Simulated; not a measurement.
# Mn2S4Cs4, PBE: a self-consistent calculation at fixed positions

Program: an electronic-structure code (development build), plane waves with its own PAW datasets. The cell is a known structure type with other elements put in, then strained and with its atoms displaced. It was generated, and needn't be a real material.

## Input

Lengths are in Å, energies in eV and positions fractional. Keys for the starting density, mixing and convergence are left out.

```yaml
crystal:
  lattice:
    - [0.007166, -0.001698, 6.692287]
    - [7.505275, -0.000761, 0.00804]
    - [3.748361, 6.849995, -3.34386]
  atoms:
    - { symbol: Mn, position: [0.25746, 0.995951, 0.024777] }
    - { symbol: Mn, position: [0.739253, 0.02652, 0.978951] }
    - { symbol: S, position: [0.875612, 0.328081, 0.76657] }
    - { symbol: S, position: [0.101687, 0.707757, 0.22035] }
    - { symbol: S, position: [0.598697, 0.100137, 0.218994] }
    - { symbol: S, position: [0.391134, 0.898127, 0.800073] }
    - { symbol: Cs, position: [0.112052, 0.230385, 0.265966] }
    - { symbol: Cs, position: [0.861176, 0.808995, 0.717347] }
    - { symbol: Cs, position: [0.363645, 0.48207, 0.719895] }
    - { symbol: Cs, position: [0.643161, 0.50477, 0.277952] }
kpoints:
  mp_grid: { grid: [3, 3, 3], shift: [0.0, 0.0, 0.5] }
magnetization:
  spin_polarized: false
scf:
  occupations: { method: fermi_dirac }
  lower_state_search: "off"
hamiltonian:
  pseudopotentials: { kind: paw }
  xc: pbe
basis:
  ecutwfc: 420
```

## Result

- Free energy: -34091.4629 eV per cell, -3409.1463 eV per atom (its zero depends on the PAW datasets)
- Energy extrapolated to zero smearing: -34091.1463 eV per cell
- Valence electrons: 90
- k-points at the start of the run: 14
- Spin: not polarised

Electrons near each atom are the smooth valence density's integral over a sphere (radii in Å: Mn 1.40, S 1.32, Cs 1.40). The spheres may overlap, only waves up to 11 Å⁻¹ are summed, and the values aren't ionic charges.

| Atom | Electrons |
|---|---|
| Mn 1 | 13.88 |
| Mn 2 | 13.87 |
| S 3 | 5.17 |
| S 4 | 5.17 |
| S 5 | 5.18 |
| S 6 | 5.16 |
| Cs 7 | 6.70 |
| Cs 8 | 6.70 |
| Cs 9 | 6.70 |
| Cs 10 | 6.71 |

Long-wave Fourier components of the smooth valence density, as its integral over the cell times exp(-iG·r), in electrons:

| h k l | d, Å | Re | Im |
|---|---|---|---|
| 0 0 1 | 6.849 | 26.8 | -0.52 |
| 0 1 0 | 6.583 | 21.4 | -2.41 |
| 0 1 1 | 6.582 | 22.2 | -1.55 |
| 1 0 -1 | 6.014 | 1.40 | 0.02 |
| 1 0 0 | 6.012 | -1.10 | 1.26 |
| 1 1 0 | 5.000 | 2.23 | 0.09 |
| 1 -1 -1 | 4.990 | -0.18 | -1.40 |
| 1 1 -1 | 4.040 | 4.78 | -1.10 |
| 1 1 1 | 4.038 | -3.78 | -0.29 |
| 1 -1 -2 | 4.034 | 2.88 | 2.13 |
| 1 -1 0 | 4.032 | -3.92 | -0.52 |
| 0 1 -1 | 3.901 | 30.6 | -1.26 |
| 0 1 2 | 3.901 | 28.9 | -0.99 |
| 1 0 -2 | 3.773 | 4.13 | 0.54 |

This state isn't known to be the ground state.
